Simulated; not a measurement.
# In4La4Mg2, PBE: a self-consistent calculation at fixed positions

Program: an electronic-structure code (development build), plane waves with its own PAW datasets. The cell is a known structure type with other elements put in, at an estimated volume. It was generated, and needn't be a real material.

## Input

Lengths are in Å, energies in eV and positions fractional. Keys for the starting density, mixing and convergence are left out.

```yaml
crystal:
  lattice:
    - [8.509836, 0.0, 0.0]
    - [0.0, 8.509836, 0.0]
    - [0.0, 0.0, 4.257765]
  atoms:
    - { symbol: In, position: [0.3805, 0.8805, 0.0] }
    - { symbol: In, position: [0.1195, 0.3805, 0.0] }
    - { symbol: In, position: [0.6195, 0.1195, 0.0] }
    - { symbol: In, position: [0.8805, 0.6195, 0.0] }
    - { symbol: La, position: [0.17368, 0.67368, 0.5] }
    - { symbol: La, position: [0.32632, 0.17368, 0.5] }
    - { symbol: La, position: [0.82632, 0.32632, 0.5] }
    - { symbol: La, position: [0.67368, 0.82632, 0.5] }
    - { symbol: Mg, position: [0.0, 0.0, 0.0] }
    - { symbol: Mg, position: [0.5, 0.5, 0.0] }
kpoints:
  mp_grid: { grid: [2, 2, 4], shift: [0.5, 0.5, 0.5] }
magnetization:
  spin_polarized: false
scf:
  occupations: { method: fermi_dirac }
  lower_state_search: "off"
hamiltonian:
  pseudopotentials: { kind: paw }
  xc: pbe
basis:
  ecutwfc: 420
```

## Result

- Free energy: -51243.1784 eV per cell, -5124.3178 eV per atom (its zero depends on the PAW datasets)
- Energy extrapolated to zero smearing: -51243.0212 eV per cell
- Valence electrons: 116
- k-points at the start of the run: 2
- Spin: not polarised

Electrons near each atom are the smooth valence density's integral over a sphere (radii in Å: In 1.40, La 1.40, Mg 1.40). The spheres may overlap, only waves up to 11 Å⁻¹ are summed, and the values aren't ionic charges.

| Atom | Electrons |
|---|---|
| In 1 | 11.59 |
| In 2 | 11.59 |
| In 3 | 11.59 |
| In 4 | 11.59 |
| La 5 | 8.19 |
| La 6 | 8.19 |
| La 7 | 8.19 |
| La 8 | 8.19 |
| Mg 9 | 8.73 |
| Mg 10 | 8.73 |

Long-wave Fourier components of the smooth valence density, as the integral over the cell of the density times exp(-iG·r), in electrons:

| h k l | d, Å | Re | Im |
|---|---|---|---|
| 1 1 0 | 6.017 | -13.1 | 0.00 |
| 1 -1 0 | 6.017 | -13.1 | 0.00 |
| 0 0 1 | 4.258 | 29.7 | 0.00 |
| 0 2 0 | 4.255 | 4.39 | 0.00 |
| 2 0 0 | 4.255 | 4.39 | 0.00 |
| 1 2 0 | 3.806 | 8.68 | 0.00 |
| 1 -2 0 | 3.806 | -8.68 | 0.00 |
| 2 1 0 | 3.806 | -8.68 | 0.00 |
| 2 -1 0 | 3.806 | 8.68 | 0.00 |
| 1 1 1 | 3.476 | 1.17 | 0.00 |
| 1 1 -1 | 3.476 | 1.17 | 0.00 |
| 1 -1 1 | 3.476 | 1.17 | 0.00 |
| 1 -1 -1 | 3.476 | 1.17 | 0.00 |
| 0 2 1 | 3.010 | 25.2 | 0.00 |

This state isn't known to be the ground state.
